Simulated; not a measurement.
# MgLiSnAg, r2SCAN: a self-consistent calculation at fixed positions

Program: an electronic-structure code (development build), plane waves with its own PAW datasets. The cell is a known structure type with other elements put in, at an estimated volume, with no exact symmetry. It was generated, and needn't be a real material.

## Input

Lengths are in Å, energies in eV and positions fractional. Keys for the starting density, mixing and convergence are left out.

```yaml
crystal:
  lattice:
    - [-0.00360874, 3.33704825, 3.15619922]
    - [3.15400744, 0.09157076, 3.06102071]
    - [3.24680871, 3.33467001, -0.00122951]
  atoms:
    - { symbol: Mg, position: [0.475856, 0.455064, 0.536729] }
    - { symbol: Li, position: [0.697044, 0.766385, 0.775025] }
    - { symbol: Sn, position: [0.9588, 0.062496, 0.959466] }
    - { symbol: Ag, position: [0.195125, 0.251561, 0.278052] }
kpoints:
  mp_grid: { grid: [5, 5, 5], shift: [0.5, 0.0, 0.0] }
magnetization:
  spin_polarized: false
scf:
  occupations: { method: fermi_dirac }
  lower_state_search: "off"
hamiltonian:
  pseudopotentials: { kind: paw }
  xc: r2scan
basis:
  ecutwfc: 500
```

## Result

- Free energy: -15774.4217 eV per cell, -3943.6054 eV per atom (its zero depends on the PAW datasets)
- Energy extrapolated to zero smearing: -15774.4129 eV per cell
- Valence electrons: 46
- k-points at the start of the run: 63
- Spin: not polarised

Electrons near each atom are the smooth valence density's integral over a sphere (radii in Å: Mg 1.40, Li 1.40, Sn 1.40, Ag 1.40). The spheres may overlap, only waves up to 11 Å⁻¹ are summed, and the values aren't ionic charges.

| Atom | Electrons |
|---|---|
| Mg 1 | 9.06 |
| Li 2 | 2.97 |
| Sn 3 | 12.52 |
| Ag 4 | 18.34 |

Long-wave Fourier components of the smooth valence density, as its integral over the cell times exp(-iG·r), in electrons:

| h k l | d, Å | Re | Im |
|---|---|---|---|
| 1 0 0 | 3.734 | 5.92 | -10.3 |
| 0 0 1 | 3.727 | -0.36 | -7.94 |
| 1 1 1 | 3.722 | -0.11 | 11.8 |
| 0 1 0 | 3.585 | 1.44 | -17.9 |
| 1 0 1 | 3.288 | -0.14 | 1.16 |
| 0 1 1 | 3.200 | 0.99 | 2.14 |
| 1 1 0 | 3.107 | 0.80 | -2.80 |
| 1 1 2 | 2.326 | 23.7 | 1.79 |
| 2 1 1 | 2.293 | 21.6 | 9.80 |
| 1 0 -1 | 2.265 | 21.5 | 7.91 |
| 1 -1 0 | 2.262 | 21.4 | 6.86 |
| 0 1 -1 | 2.225 | 20.9 | 1.12 |
| 1 2 1 | 2.195 | 21.7 | 2.62 |
| 2 1 2 | 1.994 | 0.75 | -4.03 |

This state isn't known to be the ground state.
